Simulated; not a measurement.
# NiZnCdO2, r2SCAN: a self-consistent calculation at fixed positions

Program: an electronic-structure code (development build), plane waves with its own PAW datasets. The cell is a crystal's, with a point defect. It was generated, and needn't be a real material.

## Input

Lengths are in Å, energies in eV and positions fractional. Keys for the starting density, mixing and convergence are left out.

```yaml
crystal:
  lattice:
    - [3.050321, -0.01069, -0.031674]
    - [-1.534418, 2.497671, 0.048559]
    - [-1.615156, 0.939796, 7.923945]
  atoms:
    - { symbol: Ni, position: [0.971301, 0.987316, 0.000393] }
    - { symbol: Zn, position: [0.233989, 0.78606, 0.647573] }
    - { symbol: Cd, position: [0.789194, 0.211625, 0.358565] }
    - { symbol: O, position: [0.372193, 0.612556, 0.124113] }
    - { symbol: O, position: [0.603494, 0.351079, 0.868671] }
kpoints:
  mp_grid: { grid: [7, 7, 3], shift: [0.5, 0.0, 0.0] }
magnetization:
  spin_polarized: false
scf:
  occupations: { method: fermi_dirac }
  lower_state_search: "off"
hamiltonian:
  pseudopotentials: { kind: paw }
  xc: r2scan
basis:
  ecutwfc: 500
```

## Result

- Free energy: -18574.0443 eV per cell, -3714.8089 eV per atom (its zero depends on the PAW datasets)
- Energy extrapolated to zero smearing: -18573.9958 eV per cell
- Valence electrons: 62
- k-points at the start of the run: 74
- Spin: not polarised

Electrons near each atom are the smooth valence density's integral over a sphere (radii in Å: Ni 1.38, Zn 1.40, Cd 1.40, O 0.95). The spheres may overlap, only waves up to 11 Å⁻¹ are summed, and the values aren't ionic charges.

| Atom | Electrons |
|---|---|
| Ni 1 | 18.22 |
| Zn 2 | 11.04 |
| Cd 3 | 18.80 |
| O 4 | 5.67 |
| O 5 | 5.63 |

Long-wave Fourier components of the smooth valence density, as its integral over the cell times exp(-iG·r), in electrons:

| h k l | d, Å | Re | Im |
|---|---|---|---|
| 0 0 1 | 7.894 | 6.59 | -5.36 |
| 0 0 2 | 3.947 | 8.90 | 6.02 |
| 0 0 3 | 2.631 | 24.6 | -3.33 |
| 1 -1 -1 | 2.603 | 11.6 | -2.87 |
| 1 0 0 | 2.577 | 10.1 | 5.75 |
| 1 0 -1 | 2.536 | -5.39 | 1.16 |
| 1 -1 0 | 2.531 | -5.14 | 4.32 |
| 0 1 0 | 2.471 | 11.4 | -3.55 |
| 0 1 1 | 2.451 | -4.68 | 2.88 |
| 1 -1 -2 | 2.416 | 15.9 | 4.56 |
| 1 0 1 | 2.372 | 16.3 | -2.59 |
| 1 0 -2 | 2.279 | 32.5 | 0.23 |
| 0 1 -1 | 2.275 | 15.5 | 3.42 |
| 1 -1 1 | 2.255 | 32.1 | 1.23 |

This state isn't known to be the ground state.
